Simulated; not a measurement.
# Zr2P2, r2SCAN: a self-consistent calculation at fixed positions

Program: an electronic-structure code (development build), plane waves with its own PAW datasets. The cell is strained, with displaced atoms. It was generated, and needn't be a real material.

## Input

Lengths are in Å, energies in eV and positions fractional. Keys for the starting density, mixing and convergence are left out.

```yaml
crystal:
  lattice:
    - [-2.662402, 0.036481, 2.677035]
    - [2.63358, -0.0015, 2.648213]
    - [-0.037981, 5.330651, 0.034981]
  atoms:
    - { symbol: Zr, position: [0.977032, 0.009716, 0.005914] }
    - { symbol: Zr, position: [0.509668, 0.483177, 0.5081] }
    - { symbol: P, position: [0.018228, 0.996059, 0.51735] }
    - { symbol: P, position: [0.480391, 0.515024, 0.987133] }
kpoints:
  mp_grid: { grid: [5, 5, 4], shift: [0.5, 0.0, 0.0] }
magnetization:
  spin_polarized: false
scf:
  occupations: { method: fermi_dirac }
  lower_state_search: "off"
hamiltonian:
  pseudopotentials: { kind: paw }
  xc: r2scan
basis:
  ecutwfc: 500
```

## Result

- Free energy: -9914.3083 eV per cell, -2478.5771 eV per atom (its zero depends on the PAW datasets)
- Energy extrapolated to zero smearing: -9914.2697 eV per cell
- Valence electrons: 34
- k-points at the start of the run: 51
- Spin: not polarised

Electrons near each atom are the smooth valence density's integral over a sphere (radii in Å: Zr 1.40, P 1.39). The spheres may overlap, only waves up to 11 Å⁻¹ are summed, and the values aren't ionic charges.

| Atom | Electrons |
|---|---|
| Zr 1 | 10.03 |
| Zr 2 | 10.05 |
| P 3 | 4.89 |
| P 4 | 4.89 |

Long-wave Fourier components of the smooth valence density, as the integral over the cell of the density times exp(-iG·r), in electrons:

| h k l | d, Å | Re | Im |
|---|---|---|---|
| 0 0 1 | 5.330 | 0.02 | 0.85 |
| 1 0 0 | 3.775 | -0.07 | 0.88 |
| 0 1 0 | 3.735 | 0.04 | -0.92 |
| 1 0 1 | 3.109 | 8.28 | 0.01 |
| 0 1 -1 | 3.060 | 8.13 | 0.90 |
| 0 1 1 | 3.057 | 8.12 | -0.06 |
| 1 0 -1 | 3.053 | 8.06 | 0.97 |
| 0 0 2 | 2.665 | 12.7 | -0.96 |
| 1 1 0 | 2.662 | 12.7 | 0.56 |
| 1 -1 0 | 2.648 | 12.4 | 0.29 |
| 1 1 1 | 2.394 | 0.01 | 0.55 |
| 1 -1 1 | 2.385 | 0.02 | 2.16 |
| 1 -1 -1 | 2.358 | -0.10 | 1.59 |
| 1 0 2 | 2.197 | 0.03 | 0.48 |

This state isn't known to be the ground state.
